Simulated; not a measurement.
# CaHfO3, a composed functional: a self-consistent calculation at fixed positions

Program: an electronic-structure code (development build), plane waves with its own PAW datasets. The cell is a known structure type with other elements put in, at an estimated volume, with no exact symmetry. It was generated, and needn't be a real material.

## Input

Lengths are in Å, energies in eV and positions fractional. Keys for the starting density, mixing and convergence are left out.

```yaml
crystal:
  lattice:
    - [3.91713835, -0.05183061, -0.07788583]
    - [-0.05183061, 3.8291222, -0.13190423]
    - [-0.07788583, -0.13190423, 3.94904491]
  atoms:
    - { symbol: Ca, position: [0.006874, 0.999927, 1.4e-05] }
    - { symbol: Hf, position: [0.482621, 0.510658, 0.502225] }
    - { symbol: O, position: [0.50385, 0.491875, 0.021217] }
    - { symbol: O, position: [0.004295, 0.50584, 0.508169] }
    - { symbol: O, position: [0.505817, 0.993554, 0.50288] }
kpoints:
  mp_grid: { grid: [5, 5, 5], shift: [0.0, 0.5, 0.5] }
magnetization:
  spin_polarized: false
scf:
  occupations: { method: fermi_dirac }
  lower_state_search: "off"
hamiltonian:
  pseudopotentials: { kind: paw }
  xc: { exchange: r2scan, correlation: pbe }
basis:
  ecutwfc: 500
```

## Result

- Free energy: -19267.1417 eV per cell, -3853.4283 eV per atom (its zero depends on the PAW datasets)
- Energy extrapolated to zero smearing: -19267.1417 eV per cell
- Valence electrons: 54
- k-points at the start of the run: 63
- Spin: not polarised

Electrons near each atom are the smooth valence density's integral over a sphere (radii in Å: Ca 1.40, Hf 1.40, O 0.95). The spheres may overlap, only waves up to 11 Å⁻¹ are summed, and the values aren't ionic charges.

| Atom | Electrons |
|---|---|
| Ca 1 | 8.32 |
| Hf 2 | 25.54 |
| O 3 | 5.91 |
| O 4 | 5.93 |
| O 5 | 5.98 |

Long-wave Fourier components of the smooth valence density, as the integral over the cell of the density times exp(-iG·r), in electrons:

| h k l | d, Å | Re | Im |
|---|---|---|---|
| 0 0 1 | 3.940 | -18.7 | -0.05 |
| 1 0 0 | 3.914 | -18.5 | -2.31 |
| 0 1 0 | 3.821 | -18.4 | 1.46 |
| 0 1 -1 | 2.842 | 17.7 | -1.91 |
| 1 0 -1 | 2.835 | 17.6 | 1.16 |
| 1 -1 0 | 2.774 | 17.1 | 2.64 |
| 1 0 1 | 2.721 | 17.1 | 2.11 |
| 1 1 0 | 2.696 | 17.0 | 0.85 |
| 0 1 1 | 2.654 | 16.7 | -1.42 |
| 1 1 -1 | 2.309 | 1.18 | -0.36 |
| 1 -1 1 | 2.291 | 1.25 | -3.74 |
| 1 -1 -1 | 2.247 | 1.31 | -2.59 |
| 1 1 1 | 2.149 | 0.82 | -1.34 |
| 0 0 2 | 1.970 | 24.5 | -1.59 |

This state isn't known to be the ground state.
